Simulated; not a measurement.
# Os2Cr6, PBE: a self-consistent calculation at fixed positions

Program: an electronic-structure code (development build), plane waves with its own PAW datasets. The cell matches entry 1525450 of the Crystallography Open Database, at 1.000 times its volume per atom.

## Input

Lengths are in Å, energies in eV and positions fractional. Keys for the starting density, mixing and convergence are left out.

```yaml
crystal:
  lattice:
    - [4.677668, 0.0, 0.0]
    - [0.0, 4.677668, 0.0]
    - [0.0, 0.0, 4.677668]
  atoms:
    - { symbol: Os, position: [0.0, 0.0, 0.0] }
    - { symbol: Os, position: [0.5, 0.5, 0.5] }
    - { symbol: Cr, position: [0.25, 0.0, 0.5] }
    - { symbol: Cr, position: [0.5, 0.75, 0.0] }
    - { symbol: Cr, position: [0.75, 0.0, 0.5] }
    - { symbol: Cr, position: [0.5, 0.25, 0.0] }
    - { symbol: Cr, position: [0.0, 0.5, 0.75] }
    - { symbol: Cr, position: [0.0, 0.5, 0.25] }
kpoints:
  mp_grid: { grid: [4, 4, 4], shift: [0.0, 0.0, 0.0] }
magnetization:
  spin_polarized: false
scf:
  occupations: { method: fermi_dirac }
  lower_state_search: "off"
hamiltonian:
  pseudopotentials: { kind: paw }
  xc: pbe
basis:
  ecutwfc: 420
```

## Result

- Free energy: -43035.4086 eV per cell, -5379.4261 eV per atom (its zero depends on the PAW datasets)
- Energy extrapolated to zero smearing: -43035.2145 eV per cell
- Valence electrons: 116
- k-points at the start of the run: 10
- Spin: not polarised

Electrons near each atom are the smooth valence density's integral over a sphere (radii in Å: Os 1.40, Cr 1.40). The spheres may overlap, only waves up to 11 Å⁻¹ are summed, and the values aren't ionic charges.

| Atom | Electrons |
|---|---|
| Os 1 | 15.13 |
| Os 2 | 15.13 |
| Cr 3 | 13.87 |
| Cr 4 | 13.87 |
| Cr 5 | 13.87 |
| Cr 6 | 13.87 |
| Cr 7 | 13.87 |
| Cr 8 | 13.87 |

Long-wave Fourier components of the smooth valence density, as its integral over the cell times exp(-iG·r), in electrons:

| h k l | d, Å | Re | Im |
|---|---|---|---|
| 0 1 1 | 3.308 | -0.10 | 0.00 |
| 0 1 -1 | 3.308 | -0.10 | 0.00 |
| 1 0 1 | 3.308 | -0.10 | 0.00 |
| 1 0 -1 | 3.308 | -0.10 | 0.00 |
| 1 1 0 | 3.308 | -0.10 | 0.00 |
| 1 -1 0 | 3.308 | -0.10 | 0.00 |
| 0 0 2 | 2.339 | 28.7 | 0.00 |
| 0 2 0 | 2.339 | 28.7 | 0.00 |
| 2 0 0 | 2.339 | 28.7 | 0.00 |
| 0 1 2 | 2.092 | 27.4 | 0.00 |
| 0 1 -2 | 2.092 | 27.4 | 0.00 |
| 0 2 1 | 2.092 | -27.4 | 0.00 |
| 0 2 -1 | 2.092 | -27.4 | 0.00 |
| 1 0 2 | 2.092 | -27.4 | 0.00 |

This state isn't known to be the ground state.
